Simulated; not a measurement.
# Li2Br4Cs2, revPBE: a self-consistent calculation at fixed positions

Program: an electronic-structure code (development build), plane waves with its own PAW datasets. The cell is a known structure type with other elements put in, at an estimated volume. It was generated, and needn't be a real material.

## Input

Lengths are in Å, energies in eV and positions fractional. Keys for the starting density, mixing and convergence are left out.

```yaml
crystal:
  lattice:
    - [0.0, 4.364689, 0.0]
    - [7.561194, -2.182345, 0.0]
    - [0.0, 0.0, -7.655209]
  atoms:
    - { symbol: Li, position: [0.1029, 0.2058, 0.25] }
    - { symbol: Li, position: [0.8971, 0.7942, 0.75] }
    - { symbol: Br, position: [0.0, 0.0, 0.0] }
    - { symbol: Br, position: [0.0, 0.0, 0.5] }
    - { symbol: Br, position: [0.3038, 0.6076, 0.75] }
    - { symbol: Br, position: [0.6962, 0.3924, 0.25] }
    - { symbol: Cs, position: [0.6271, 0.2542, 0.75] }
    - { symbol: Cs, position: [0.3729, 0.7458, 0.25] }
kpoints:
  mp_grid: { grid: [4, 3, 3], shift: [0.0, 0.0, 0.0] }
magnetization:
  spin_polarized: false
scf:
  occupations: { method: fermi_dirac }
  lower_state_search: "off"
hamiltonian:
  pseudopotentials: { kind: paw }
  xc: revpbe
basis:
  ecutwfc: 420
```

## Result

- Free energy: -22929.4252 eV per cell, -2866.1782 eV per atom (its zero depends on the PAW datasets)
- Energy extrapolated to zero smearing: -22929.4252 eV per cell
- Valence electrons: 52
- k-points at the start of the run: 14
- Spin: not polarised

Electrons near each atom are the smooth valence density's integral over a sphere (radii in Å: Li 1.40, Br 1.40, Cs 1.40). The spheres may overlap, only waves up to 11 Å⁻¹ are summed, and the values aren't ionic charges.

| Atom | Electrons |
|---|---|
| Li 1 | 2.74 |
| Li 2 | 2.74 |
| Br 3 | 6.18 |
| Br 4 | 6.18 |
| Br 5 | 6.14 |
| Br 6 | 6.14 |
| Cs 7 | 6.72 |
| Cs 8 | 6.72 |

Long-wave Fourier components of the smooth valence density, as the integral over the cell of the density times exp(-iG·r), in electrons:

| h k l | d, Å | Re | Im |
|---|---|---|---|
| 0 1 0 | 7.561 | 3.78 | 0.00 |
| 0 1 1 | 5.380 | 0.89 | 0.00 |
| 0 1 -1 | 5.380 | -0.89 | 0.00 |
| 1 0 0 | 4.194 | 2.57 | 0.00 |
| 1 -1 0 | 4.194 | 2.57 | 0.00 |
| 0 0 2 | 3.828 | -12.9 | 0.00 |
| 0 2 0 | 3.781 | -2.15 | 0.00 |
| 1 0 1 | 3.678 | -0.94 | 0.00 |
| 1 0 -1 | 3.678 | 0.94 | 0.00 |
| 1 -1 1 | 3.678 | 0.94 | 0.00 |
| 1 -1 -1 | 3.678 | -0.94 | 0.00 |
| 0 1 2 | 3.415 | 12.0 | 0.00 |
| 0 1 -2 | 3.415 | 12.0 | 0.00 |
| 0 2 1 | 3.390 | 4.53 | 0.00 |

This state isn't known to be the ground state.
